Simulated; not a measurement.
# Sm3In3Mg3, PBE: a self-consistent calculation at fixed positions

Program: an electronic-structure code (development build), plane waves with its own PAW datasets. The cell is strained, with displaced atoms. It was generated, and needn't be a real material.

## Input

Lengths are in Å, energies in eV and positions fractional. Keys for the starting density, mixing and convergence are left out.

```yaml
crystal:
  lattice:
    - [3.808508, 6.276059, -0.062131]
    - [-3.78964, 6.265165, 0.107142]
    - [-0.10457, 0.016054, 4.725368]
  atoms:
    - { symbol: Sm, position: [0.567846, 0.430983, 0.995303] }
    - { symbol: Sm, position: [0.434401, 0.986108, 0.995494] }
    - { symbol: Sm, position: [0.983019, 0.577902, 0.015498] }
    - { symbol: In, position: [0.008502, 0.998896, 0.985082] }
    - { symbol: Mg, position: [0.252119, 0.753656, 0.495381] }
    - { symbol: Mg, position: [0.754285, 0.004337, 0.503837] }
    - { symbol: Mg, position: [0.000257, 0.252537, 0.493163] }
    - { symbol: In, position: [0.338393, 0.330526, 0.497624] }
    - { symbol: In, position: [0.661573, 0.652903, 0.513235] }
kpoints:
  mp_grid: { grid: [3, 3, 4], shift: [0.5, 0.5, 0.5] }
magnetization:
  spin_polarized: false
scf:
  occupations: { method: fermi_dirac }
  lower_state_search: "off"
hamiltonian:
  pseudopotentials: { kind: paw }
  xc: pbe
basis:
  ecutwfc: 420
```

## Result

- Free energy: -47287.8735 eV per cell, -5254.2082 eV per atom (its zero depends on the PAW datasets)
- Energy extrapolated to zero smearing: -47286.6245 eV per cell
- Valence electrons: 117
- k-points at the start of the run: 18
- Spin: not polarised

Electrons near each atom are the smooth valence density's integral over a sphere (radii in Å: Sm 1.40, In 1.40, Mg 1.40). The spheres may overlap, only waves up to 11 Å⁻¹ are summed, and the values aren't ionic charges.

| Atom | Electrons |
|---|---|
| Sm 1 | 13.72 |
| Sm 2 | 13.70 |
| Sm 3 | 13.70 |
| In 4 | 11.61 |
| Mg 5 | 9.01 |
| Mg 6 | 8.98 |
| Mg 7 | 9.02 |
| In 8 | 11.66 |
| In 9 | 11.72 |

Long-wave Fourier components of the smooth valence density, as its integral over the cell times exp(-iG·r), in electrons:

| h k l | d, Å | Re | Im |
|---|---|---|---|
| 1 0 0 | 6.504 | -2.88 | 1.00 |
| 0 1 0 | 6.486 | -2.43 | 1.08 |
| 1 1 0 | 6.271 | -0.27 | -2.72 |
| 0 0 1 | 4.722 | 0.54 | 0.78 |
| 0 1 1 | 3.895 | 2.30 | 3.89 |
| 1 0 -1 | 3.885 | 3.01 | 2.24 |
| 1 -1 0 | 3.796 | 7.60 | -3.16 |
| 1 1 1 | 3.785 | 1.35 | 0.61 |
| 1 0 1 | 3.760 | 0.82 | -0.58 |
| 1 1 -1 | 3.759 | -0.35 | -2.20 |
| 0 1 -1 | 3.744 | 2.69 | 0.62 |
| 2 1 0 | 3.667 | 5.37 | 0.31 |
| 1 2 0 | 3.657 | 8.68 | -0.71 |
| 2 0 0 | 3.252 | 15.0 | 1.47 |

This state isn't known to be the ground state.
